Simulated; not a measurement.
# Ni3NbB2, r2SCAN: a self-consistent calculation at fixed positions

Program: an electronic-structure code (development build), plane waves with its own PAW datasets. The cell is a known structure type with other elements put in, then strained and with its atoms displaced. It was generated, and needn't be a real material.

## Input

Lengths are in Å, energies in eV and positions fractional. Keys for the starting density, mixing and convergence are left out.

```yaml
crystal:
  lattice:
    - [2.495307, 4.07402, -0.079869]
    - [-2.644767, 4.16031, 0.019043]
    - [-0.054555, -0.019369, 2.720862]
  atoms:
    - { symbol: Ni, position: [0.497914, 0.507324, 0.515496] }
    - { symbol: Ni, position: [0.497352, 0.012527, 0.489885] }
    - { symbol: Ni, position: [0.006952, 0.496108, 0.50718] }
    - { symbol: Nb, position: [0.01015, 0.998561, 0.998554] }
    - { symbol: B, position: [0.322615, 0.327998, 0.976996] }
    - { symbol: B, position: [0.670203, 0.667036, 0.985403] }
kpoints:
  mp_grid: { grid: [4, 4, 7], shift: [0.5, 0.5, 0.5] }
magnetization:
  spin_polarized: false
scf:
  occupations: { method: cold, width: 0.0922 }
  lower_state_search: "off"
hamiltonian:
  pseudopotentials: { kind: paw }
  xc: r2scan
basis:
  ecutwfc: 500
```

## Result

- Free energy: -22413.7600 eV per cell, -3735.6267 eV per atom (its zero depends on the PAW datasets)
- Energy extrapolated to zero smearing: -22413.7621 eV per cell
- Valence electrons: 73
- k-points at the start of the run: 56
- Spin: not polarised

Electrons near each atom are the smooth valence density's integral over a sphere (radii in Å: Ni 1.38, Nb 1.40, B 1.15). The spheres may overlap, only waves up to 11 Å⁻¹ are summed, and the values aren't ionic charges.

| Atom | Electrons |
|---|---|
| Ni 1 | 18.82 |
| Ni 2 | 18.74 |
| Ni 3 | 18.86 |
| Nb 4 | 11.35 |
| B 5 | 3.53 |
| B 6 | 3.36 |

Long-wave Fourier components of the smooth valence density, as its integral over the cell times exp(-iG·r), in electrons:

| h k l | d, Å | Re | Im |
|---|---|---|---|
| 0 1 0 | 4.427 | -8.32 | -0.85 |
| 1 0 0 | 4.289 | -8.24 | -1.79 |
| 1 1 0 | 4.115 | -8.59 | 0.17 |
| 0 0 1 | 2.719 | -30.6 | 1.41 |
| 1 -1 0 | 2.567 | -4.79 | 0.00 |
| 1 2 0 | 2.456 | -4.93 | 2.64 |
| 2 1 0 | 2.385 | -5.26 | -0.01 |
| 0 1 1 | 2.344 | 15.6 | -1.83 |
| 1 0 -1 | 2.341 | 15.6 | 0.46 |
| 0 1 -1 | 2.291 | 15.4 | 3.18 |
| 1 1 -1 | 2.285 | 15.2 | -2.12 |
| 1 0 1 | 2.255 | 15.2 | 0.61 |
| 1 1 1 | 2.252 | 15.1 | 0.43 |
| 0 2 0 | 2.214 | 37.6 | -2.22 |

This state isn't known to be the ground state.
